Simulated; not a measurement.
# K2H8Si2, a composed functional: a self-consistent calculation at fixed positions

Program: an electronic-structure code (development build), plane waves with its own PAW datasets. The cell is a known structure type with other elements put in, at an estimated volume. It was generated, and needn't be a real material.

## Input

Lengths are in Å, energies in eV and positions fractional. Keys for the starting density, mixing and convergence are left out.

```yaml
crystal:
  lattice:
    - [4.822537, 0.0, 0.0]
    - [0.0, 4.822537, 0.0]
    - [0.0, 0.0, 6.765616]
  atoms:
    - { symbol: K, position: [0.75, 0.25, 0.25] }
    - { symbol: K, position: [0.25, 0.75, 0.75] }
    - { symbol: H, position: [0.25, 0.54, 0.144] }
    - { symbol: H, position: [0.96, 0.25, 0.644] }
    - { symbol: H, position: [0.25, 0.96, 0.144] }
    - { symbol: H, position: [0.54, 0.25, 0.644] }
    - { symbol: H, position: [0.75, 0.46, 0.856] }
    - { symbol: H, position: [0.46, 0.75, 0.356] }
    - { symbol: H, position: [0.75, 0.04, 0.856] }
    - { symbol: H, position: [0.04, 0.75, 0.356] }
    - { symbol: Si, position: [0.75, 0.25, 0.75] }
    - { symbol: Si, position: [0.25, 0.75, 0.25] }
kpoints:
  mp_grid: { grid: [4, 4, 3], shift: [0.0, 0.0, 0.0] }
magnetization:
  spin_polarized: false
scf:
  occupations: { method: fermi_dirac }
  lower_state_search: "off"
hamiltonian:
  pseudopotentials: { kind: paw }
  xc: { exchange: r2scan, correlation: pbe }
basis:
  ecutwfc: 500
```

## Result

- Free energy: -4483.3979 eV per cell, -373.6165 eV per atom (its zero depends on the PAW datasets)
- Energy extrapolated to zero smearing: -4483.3196 eV per cell
- Valence electrons: 34
- k-points at the start of the run: 12
- Spin: not polarised

Electrons near each atom are the smooth valence density's integral over a sphere (radii in Å: K 1.40, H 0.66, Si 1.40). The spheres may overlap, only waves up to 11 Å⁻¹ are summed, and the values aren't ionic charges.

| Atom | Electrons |
|---|---|
| K 1 | 7.86 |
| K 2 | 7.86 |
| H 3 | 0.90 |
| H 4 | 0.90 |
| H 5 | 0.90 |
| H 6 | 0.90 |
| H 7 | 0.90 |
| H 8 | 0.90 |
| H 9 | 0.90 |
| H 10 | 0.90 |
| Si 11 | 5.21 |
| Si 12 | 5.21 |

Long-wave Fourier components of the smooth valence density, as its integral over the cell times exp(-iG·r), in electrons:

| h k l | d, Å | Re | Im |
|---|---|---|---|
| 0 1 1 | 3.927 | -5.17 | 0.00 |
| 0 1 -1 | 3.927 | 5.17 | 0.00 |
| 1 0 1 | 3.927 | 5.17 | 0.00 |
| 1 0 -1 | 3.927 | -5.17 | 0.00 |
| 1 1 0 | 3.410 | 15.6 | 0.00 |
| 1 -1 0 | 3.410 | -15.6 | 0.00 |
| 0 0 2 | 3.383 | -15.4 | 0.00 |
| 0 1 2 | 2.769 | -2.05 | 0.00 |
| 0 1 -2 | 2.769 | 2.05 | 0.00 |
| 1 0 2 | 2.769 | -2.05 | 0.00 |
| 1 0 -2 | 2.769 | 2.05 | 0.00 |
| 0 2 0 | 2.411 | -9.29 | 0.00 |
| 2 0 0 | 2.411 | -9.29 | 0.00 |
| 1 1 2 | 2.402 | -9.22 | 0.00 |

This state isn't known to be the ground state.
